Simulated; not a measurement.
# Y6Ag6Ge6, a composed functional: a self-consistent calculation at fixed positions

Program: an electronic-structure code (development build), plane waves with its own PAW datasets. The cell is a crystal's, with a point defect. It was generated, and needn't be a real material.

## Input

Lengths are in Å, energies in eV and positions fractional. Keys for the starting density, mixing and convergence are left out.

```yaml
crystal:
  lattice:
    - [7.120456, -0.019502, -0.008525]
    - [-3.582155, 6.212618, 4.192245]
    - [3.57208, -6.248568, 4.236407]
  atoms:
    - { symbol: "Y", position: [0.409091, 0.989904, 0.005746] }
    - { symbol: "Y", position: [0.40859, 0.490497, 0.500975] }
    - { symbol: "Y", position: [0.575018, 0.794895, 0.21419] }
    - { symbol: "Y", position: [0.581335, 0.291733, 0.701099] }
    - { symbol: "Y", position: [0.004243, 0.706522, 0.286341] }
    - { symbol: "Y", position: [0.008724, 0.202676, 0.789334] }
    - { symbol: Ag, position: [0.752406, 0.25501, 0.253146] }
    - { symbol: Ge, position: [0.758519, 0.748597, 0.758771] }
    - { symbol: Ag, position: [0.240117, 0.375987, 0.123041] }
    - { symbol: Ag, position: [0.250864, 0.876349, 0.616831] }
    - { symbol: Ag, position: [0.990383, 0.121885, 0.379843] }
    - { symbol: Ag, position: [0.001909, 0.61913, 0.868128] }
    - { symbol: Ge, position: [0.656513, 0.423742, 0.084089] }
    - { symbol: Ge, position: [0.679191, 0.923913, 0.583315] }
    - { symbol: Ge, position: [0.331883, 0.08462, 0.413744] }
    - { symbol: Ge, position: [0.339309, 0.581962, 0.908623] }
    - { symbol: Ag, position: [0.003464, 0.999213, 0.99711] }
    - { symbol: Ge, position: [0.00115, 0.504833, 0.501027] }
kpoints:
  mp_grid: { grid: [3, 3, 3], shift: [0.5, 0.5, 0.0] }
magnetization:
  spin_polarized: false
scf:
  occupations: { method: gaussian, width: 0.0101 }
  lower_state_search: "off"
hamiltonian:
  pseudopotentials: { kind: paw }
  xc: { exchange: slater, correlation: pbe }
basis:
  ecutwfc: 420
```

## Result

- Free energy: -91734.7979 eV per cell, -5096.3777 eV per atom (its zero depends on the PAW datasets)
- Energy extrapolated to zero smearing: -91734.7973 eV per cell
- Valence electrons: 264
- k-points at the start of the run: 14
- Spin: not polarised

Electrons near each atom are the smooth valence density's integral over a sphere (radii in Å: Y 1.40, Ag 1.40, Ge 1.40). The spheres may overlap, only waves up to 11 Å⁻¹ are summed, and the values aren't ionic charges.

| Atom | Electrons |
|---|---|
| Y 1 | 8.85 |
| Y 2 | 8.86 |
| Y 3 | 8.85 |
| Y 4 | 8.88 |
| Y 5 | 8.86 |
| Y 6 | 8.84 |
| Ag 7 | 18.09 |
| Ge 8 | 12.81 |
| Ag 9 | 18.10 |
| Ag 10 | 18.12 |
| Ag 11 | 18.13 |
| Ag 12 | 18.11 |
| Ge 13 | 12.97 |
| Ge 14 | 12.99 |
| Ge 15 | 13.09 |
| Ge 16 | 13.08 |
| Ag 17 | 18.21 |
| Ge 18 | 12.96 |

Long-wave Fourier components of the smooth valence density, as the integral over the cell of the density times exp(-iG·r), in electrons:

| h k l | d, Å | Re | Im |
|---|---|---|---|
| 0 0 1 | 7.006 | 2.81 | -4.09 |
| 0 1 0 | 6.950 | 4.12 | -4.57 |
| 0 1 -1 | 6.221 | 18.9 | 2.77 |
| 1 -1 1 | 6.194 | 27.6 | -0.93 |
| 1 0 0 | 6.165 | 27.5 | -5.91 |
| 1 -1 0 | 5.446 | 0.55 | 0.02 |
| 1 0 1 | 5.433 | 7.93 | 0.63 |
| 0 1 1 | 4.214 | -63.1 | 0.91 |
| 1 -1 2 | 4.112 | 7.85 | 1.45 |
| 1 0 -1 | 4.100 | -1.04 | -2.46 |
| 1 -2 1 | 4.095 | -1.73 | -0.90 |
| 1 1 0 | 4.072 | 8.68 | 0.76 |
| 0 1 -2 | 3.734 | 7.93 | 2.31 |
| 0 2 -1 | 3.709 | 1.10 | -3.48 |

This state isn't known to be the ground state.
